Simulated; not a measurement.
# O2Ho2S, PBEsol: a self-consistent calculation at fixed positions

Program: an electronic-structure code (development build), plane waves with its own PAW datasets. The cell is a known structure type with other elements put in, at an estimated volume. It was generated, and needn't be a real material.

## Input

Lengths are in Å, energies in eV and positions fractional. Keys for the starting density, mixing and convergence are left out.

```yaml
crystal:
  lattice:
    - [3.83572336, 0.0, 0.0]
    - [-1.91786168, 3.32183618, 0.0]
    - [0.0, 0.0, 6.57349542]
  atoms:
    - { symbol: O, position: [0.6667, 0.3333, 0.6287] }
    - { symbol: O, position: [0.3333, 0.6667, 0.3713] }
    - { symbol: Ho, position: [0.66667, 0.33333, 0.27929] }
    - { symbol: Ho, position: [0.33333, 0.66667, 0.72071] }
    - { symbol: S, position: [0.0, 0.0, 0.0] }
kpoints:
  mp_grid: { grid: [5, 5, 3], shift: [0.0, 0.0, 0.0] }
magnetization:
  spin_polarized: false
scf:
  occupations: { method: fermi_dirac, width: 0.0208 }
  lower_state_search: "off"
hamiltonian:
  pseudopotentials: { kind: paw }
  xc: pbesol
basis:
  ecutwfc: 420
```

## Result

- Free energy: -24426.6342 eV per cell, -4885.3268 eV per atom (its zero depends on the PAW datasets)
- Energy extrapolated to zero smearing: -24426.6011 eV per cell
- Valence electrons: 60
- k-points at the start of the run: 24
- Spin: not polarised

Electrons near each atom are the smooth valence density's integral over a sphere (radii in Å: O 0.95, Ho 1.40, S 1.32). The spheres may overlap, only waves up to 11 Å⁻¹ are summed, and the values aren't ionic charges.

| Atom | Electrons |
|---|---|
| O 1 | 5.63 |
| O 2 | 5.63 |
| Ho 3 | 19.01 |
| Ho 4 | 19.01 |
| S 5 | 5.33 |

Long-wave Fourier components of the smooth valence density, as its integral over the cell times exp(-iG·r), in electrons:

| h k l | d, Å | Re | Im |
|---|---|---|---|
| 0 0 1 | 6.574 | -9.59 | 0.00 |
| 1 0 0 | 3.322 | -16.2 | 0.00 |
| 0 1 0 | 3.322 | -16.2 | 0.00 |
| 1 -1 0 | 3.322 | -16.2 | 0.00 |
| 0 0 2 | 3.287 | -24.2 | 0.00 |
| 1 0 1 | 2.965 | 25.4 | 0.00 |
| 1 0 -1 | 2.965 | -9.08 | 0.00 |
| 0 1 1 | 2.965 | -9.08 | 0.00 |
| 0 1 -1 | 2.965 | 25.4 | 0.00 |
| 1 -1 1 | 2.965 | -9.07 | 0.00 |
| 1 -1 -1 | 2.965 | 25.4 | 0.00 |
| 0 1 2 | 2.336 | 12.6 | 0.00 |
| 0 1 -2 | 2.336 | 11.4 | 0.00 |
| 1 0 2 | 2.336 | 11.4 | 0.00 |

This state isn't known to be the ground state.
